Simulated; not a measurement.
# InTeZn4Li4, r2SCAN: a self-consistent calculation at fixed positions

Program: an electronic-structure code (development build), plane waves with its own PAW datasets. The cell is a stack of two films. It was generated, and needn't be a real material.

## Input

Lengths are in Å, energies in eV and positions fractional. Keys for the starting density, mixing and convergence are left out.

```yaml
crystal:
  lattice:
    - [4.381012, 0.03704, 0.007215]
    - [2.158428, -3.873801, 0.013154]
    - [0.019264, -0.029434, 11.56206]
  atoms:
    - { symbol: In, position: [0.327074, 0.065526, 0.226964] }
    - { symbol: Te, position: [0.657705, 0.388322, 0.071984] }
    - { symbol: Zn, position: [0.809551, 0.657854, 0.617945] }
    - { symbol: Zn, position: [0.151903, 0.989208, 0.928133] }
    - { symbol: Zn, position: [0.810321, 0.663436, 0.381339] }
    - { symbol: Zn, position: [0.132253, 0.010857, 0.691706] }
    - { symbol: Li, position: [0.137855, 0.012467, 0.463715] }
    - { symbol: Li, position: [0.475146, 0.330641, 0.774682] }
    - { symbol: Li, position: [0.467294, 0.340689, 0.538164] }
    - { symbol: Li, position: [0.80337, 0.673103, 0.853582] }
kpoints:
  mp_grid: { grid: [5, 5, 2], shift: [0.5, 0.0, 0.0] }
magnetization:
  spin_polarized: false
scf:
  occupations: { method: fermi_dirac }
  lower_state_search: "off"
hamiltonian:
  pseudopotentials: { kind: paw }
  xc: r2scan
basis:
  ecutwfc: 500
```

## Result

- Free energy: -26731.0422 eV per cell, -2673.1042 eV per atom (its zero depends on the PAW datasets)
- Energy extrapolated to zero smearing: -26730.9871 eV per cell
- Valence electrons: 89
- k-points at the start of the run: 26
- Spin: not polarised

Electrons near each atom are the smooth valence density's integral over a sphere (radii in Å: In 1.40, Te 1.40, Zn 1.40, Li 1.40). The spheres may overlap, only waves up to 11 Å⁻¹ are summed, and the values aren't ionic charges.

| Atom | Electrons |
|---|---|
| In 1 | 11.35 |
| Te 2 | 14.11 |
| Zn 3 | 11.23 |
| Zn 4 | 11.16 |
| Zn 5 | 11.11 |
| Zn 6 | 11.22 |
| Li 7 | 2.71 |
| Li 8 | 2.66 |
| Li 9 | 2.68 |
| Li 10 | 2.69 |

Long-wave Fourier components of the smooth valence density, as its integral over the cell times exp(-iG·r), in electrons:

| h k l | d, Å | Re | Im |
|---|---|---|---|
| 0 0 1 | 11.562 | 1.30 | 2.09 |
| 0 0 2 | 5.781 | -0.29 | -9.51 |
| 0 1 0 | 3.892 | 7.49 | 3.27 |
| 0 0 3 | 3.854 | 14.7 | 1.20 |
| 1 0 0 | 3.845 | 6.45 | 4.00 |
| 1 1 0 | 3.791 | -2.43 | -25.1 |
| 0 1 1 | 3.694 | -1.14 | -9.26 |
| 0 1 -1 | 3.683 | 9.73 | -20.9 |
| 1 0 1 | 3.649 | -3.06 | 5.68 |
| 1 0 -1 | 3.648 | -12.3 | -19.5 |
| 1 1 1 | 3.608 | 23.0 | 4.20 |
| 1 1 -1 | 3.596 | 21.0 | -14.1 |
| 0 1 2 | 3.236 | -20.6 | 6.15 |
| 0 1 -2 | 3.221 | -2.97 | -4.71 |

This state isn't known to be the ground state.
